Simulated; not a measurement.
# CuF, r2SCAN: a self-consistent calculation at fixed positions

Program: an electronic-structure code (development build), plane waves with its own PAW datasets. The cell is a slab in vacuum. It was generated, and needn't be a real material.

## Input

Lengths are in Å, energies in eV and positions fractional. Keys for the starting density, mixing and convergence are left out.

```yaml
crystal:
  lattice:
    - [3.067287, 0.0, 0.0]
    - [-1.337071, 2.656122, 0.0]
    - [0.0, 0.0, 17.64417081]
  atoms:
    - { symbol: Cu, position: [0.865977, 0.123119, 0.48174551] }
    - { symbol: F, position: [0.482171, 0.362404, 0.51825449] }
kpoints:
  mp_grid: { grid: [7, 7, 1], shift: [0.0, 0.5, 0.0] }
magnetization:
  spin_polarized: true
scf:
  occupations: { method: gaussian, width: 0.1984 }
hamiltonian:
  pseudopotentials: { kind: paw }
  xc: r2scan
efield:
  axis: 3
  dipole_correction: true
  amplitude: -0.021
basis:
  ecutwfc: 500
```

## Result

- Free energy: -7439.2244 eV per cell, -3719.6122 eV per atom (its zero depends on the PAW datasets)
- Energy extrapolated to zero smearing: -7439.2224 eV per cell
- Valence electrons: 26
- k-points at the start of the run: 25
- Spin: collinear, with every site's spin moment under 0.01 μB

Electrons near each atom are the smooth valence density's integral over a sphere (radii in Å: Cu 1.40, F 0.96). The spheres may overlap, only waves up to 11 Å⁻¹ are summed, and the values aren't ionic charges.

| Atom | Electrons |
|---|---|
| Cu 1 | 19.25 |
| F 2 | 6.84 |

Long-wave Fourier components of the smooth valence density, as its integral over the cell times exp(-iG·r), in electrons:

| h k l | d, Å | Re | Im |
|---|---|---|---|
| 0 0 1 | 17.644 | -25.6 | -1.34 |
| 0 0 2 | 8.822 | 24.4 | 2.59 |
| 0 0 3 | 5.881 | -22.7 | -3.67 |
| 0 0 4 | 4.411 | 20.4 | 4.56 |
| 0 0 5 | 3.529 | -17.9 | -5.26 |
| 0 0 6 | 2.941 | 15.3 | 5.78 |
| 1 0 0 | 2.740 | 4.18 | 9.87 |
| 1 0 1 | 2.707 | -2.88 | -11.4 |
| 1 0 -1 | 2.707 | -5.40 | -8.09 |
| 0 1 0 | 2.656 | 6.50 | -13.5 |
| 0 1 1 | 2.627 | -7.08 | 11.8 |
| 0 1 -1 | 2.627 | -5.77 | 14.8 |
| 1 0 2 | 2.616 | 1.55 | 12.6 |
| 1 0 -2 | 2.616 | 6.47 | 6.15 |

This state isn't known to be the ground state.
